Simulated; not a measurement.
# Cd4Hg4O8C, a composed functional: a self-consistent calculation at fixed positions

Program: an electronic-structure code (development build), plane waves with its own PAW datasets. The cell is a crystal's, with a point defect. It was generated, and needn't be a real material.

## Input

Lengths are in Å, energies in eV and positions fractional. Keys for the starting density, mixing and convergence are left out.

```yaml
crystal:
  lattice:
    - [2.911434, 5.112605, -0.041939]
    - [5.84302, -3.419949, -0.004204]
    - [0.151025, 0.033708, -5.721549]
  atoms:
    - { symbol: Cd, position: [0.990747, 0.992558, 0.004247] }
    - { symbol: Cd, position: [0.004961, 0.503773, 0.00705] }
    - { symbol: Cd, position: [0.482216, 0.750857, 0.007317] }
    - { symbol: Cd, position: [0.49613, 0.252013, 0.993879] }
    - { symbol: Hg, position: [0.251605, 0.369215, 0.515712] }
    - { symbol: Hg, position: [0.265658, 0.876075, 0.499187] }
    - { symbol: Hg, position: [0.736588, 0.124433, 0.490286] }
    - { symbol: Hg, position: [0.736856, 0.628599, 0.515576] }
    - { symbol: O, position: [0.158732, 0.24295, 0.211512] }
    - { symbol: O, position: [0.166084, 0.751121, 0.213045] }
    - { symbol: O, position: [0.674175, 0.005161, 0.211789] }
    - { symbol: O, position: [0.666084, 0.499717, 0.187271] }
    - { symbol: O, position: [0.334543, 0.496839, 0.799668] }
    - { symbol: O, position: [0.348346, 0.989671, 0.790111] }
    - { symbol: O, position: [0.840639, 0.248826, 0.803758] }
    - { symbol: O, position: [0.840967, 0.735476, 0.790576] }
    - { symbol: C, position: [0.650569, 0.912818, 0.687142] }
kpoints:
  mp_grid: { grid: [3, 3, 3], shift: [0.5, 0.5, 0.0] }
magnetization:
  spin_polarized: false
scf:
  occupations: { method: fermi_dirac }
  lower_state_search: "off"
hamiltonian:
  pseudopotentials: { kind: paw }
  xc: { exchange: b88, correlation: lyp }
basis:
  ecutwfc: 420
```

## Result

- Free energy: -93228.8648 eV per cell, -5484.0509 eV per atom (its zero depends on the PAW datasets)
- Energy extrapolated to zero smearing: -93228.8158 eV per cell
- Valence electrons: 212
- k-points at the start of the run: 14
- Spin: not polarised

Electrons near each atom are the smooth valence density's integral over a sphere (radii in Å: Cd 1.40, Hg 1.40, O 0.95, C 1.06). The spheres may overlap, only waves up to 11 Å⁻¹ are summed, and the values aren't ionic charges.

| Atom | Electrons |
|---|---|
| Cd 1 | 18.80 |
| Cd 2 | 18.84 |
| Cd 3 | 18.90 |
| Cd 4 | 18.81 |
| Hg 5 | 18.86 |
| Hg 6 | 18.99 |
| Hg 7 | 19.31 |
| Hg 8 | 19.00 |
| O 9 | 5.63 |
| O 10 | 5.70 |
| O 11 | 5.77 |
| O 12 | 5.62 |
| O 13 | 5.72 |
| O 14 | 5.72 |
| O 15 | 5.62 |
| O 16 | 5.78 |
| C 17 | 3.88 |

Long-wave Fourier components of the smooth valence density, as its integral over the cell times exp(-iG·r), in electrons:

| h k l | d, Å | Re | Im |
|---|---|---|---|
| 0 1 0 | 6.768 | 3.51 | 2.89 |
| 1 0 0 | 5.881 | -6.26 | 1.14 |
| 0 0 1 | 5.721 | 12.8 | 3.86 |
| 1 -1 0 | 4.467 | -2.54 | 4.25 |
| 0 1 1 | 4.414 | -4.14 | -0.93 |
| 1 1 0 | 4.412 | -2.89 | 2.18 |
| 0 1 -1 | 4.325 | -2.02 | 1.13 |
| 1 0 1 | 4.154 | 3.36 | -4.97 |
| 1 0 -1 | 4.049 | 6.08 | 1.56 |
| 1 1 1 | 3.550 | 3.57 | -2.96 |
| 1 -1 1 | 3.531 | -1.36 | 0.50 |
| 1 -1 -1 | 3.511 | -0.26 | -3.89 |
| 1 1 -1 | 3.440 | 5.91 | 7.79 |
| 0 2 0 | 3.384 | -0.13 | 2.73 |

This state isn't known to be the ground state.
